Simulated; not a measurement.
# Br4Os2, r2SCAN: a self-consistent calculation at fixed positions

Program: an electronic-structure code (development build), plane waves with its own PAW datasets. The cell is a known structure type with other elements put in, then strained and with its atoms displaced. It was generated, and needn't be a real material.

## Input

Lengths are in Å, energies in eV and positions fractional. Keys for the starting density, mixing and convergence are left out.

```yaml
crystal:
  lattice:
    - [-0.197468, 0.165597, 5.484273]
    - [5.786466, -0.001478, -0.197141]
    - [2.990579, 5.339164, -2.685454]
  atoms:
    - { symbol: Br, position: [0.125169, 0.138979, 0.249029] }
    - { symbol: Br, position: [0.917897, 0.883484, 0.783759] }
    - { symbol: Br, position: [0.37162, 0.351798, 0.75403] }
    - { symbol: Br, position: [0.61107, 0.641392, 0.234166] }
    - { symbol: Os, position: [0.260277, 0.016015, 0.985895] }
    - { symbol: Os, position: [0.766138, 0.024701, 0.008271] }
kpoints:
  mp_grid: { grid: [4, 4, 4], shift: [0.5, 0.0, 0.5] }
magnetization:
  spin_polarized: false
scf:
  occupations: { method: fermi_dirac }
  lower_state_search: "off"
hamiltonian:
  pseudopotentials: { kind: paw }
  xc: r2scan
basis:
  ecutwfc: 500
```

## Result

- Free energy: -33962.0518 eV per cell, -5660.3420 eV per atom (its zero depends on the PAW datasets)
- Energy extrapolated to zero smearing: -33962.0134 eV per cell
- Valence electrons: 60
- k-points at the start of the run: 32
- Spin: not polarised

Electrons near each atom are the smooth valence density's integral over a sphere (radii in Å: Br 1.40, Os 1.40). The spheres may overlap, only waves up to 11 Å⁻¹ are summed, and the values aren't ionic charges.

| Atom | Electrons |
|---|---|
| Br 1 | 6.32 |
| Br 2 | 6.54 |
| Br 3 | 6.69 |
| Br 4 | 6.30 |
| Os 5 | 15.54 |
| Os 6 | 15.14 |

Long-wave Fourier components of the smooth valence density, as its integral over the cell times exp(-iG·r), in electrons:

| h k l | d, Å | Re | Im |
|---|---|---|---|
| 0 0 1 | 5.415 | 28.2 | 0.36 |
| 0 1 1 | 5.102 | 26.7 | -1.24 |
| 0 1 0 | 5.091 | 26.4 | -3.92 |
| 1 0 0 | 5.000 | 1.08 | -1.47 |
| 1 0 -1 | 4.769 | -1.70 | -0.24 |
| 1 -1 -1 | 4.117 | -3.04 | -0.01 |
| 1 1 0 | 3.839 | 1.18 | -0.54 |
| 1 -1 0 | 3.346 | 13.1 | -0.20 |
| 1 -1 -2 | 3.212 | -15.4 | -0.69 |
| 1 1 1 | 3.197 | -9.79 | 0.76 |
| 1 0 1 | 3.098 | 2.54 | 0.94 |
| 1 1 -1 | 3.070 | 11.0 | -0.30 |
| 0 1 2 | 3.065 | 17.5 | 0.16 |
| 0 1 -1 | 3.058 | 17.9 | -2.54 |

This state isn't known to be the ground state.
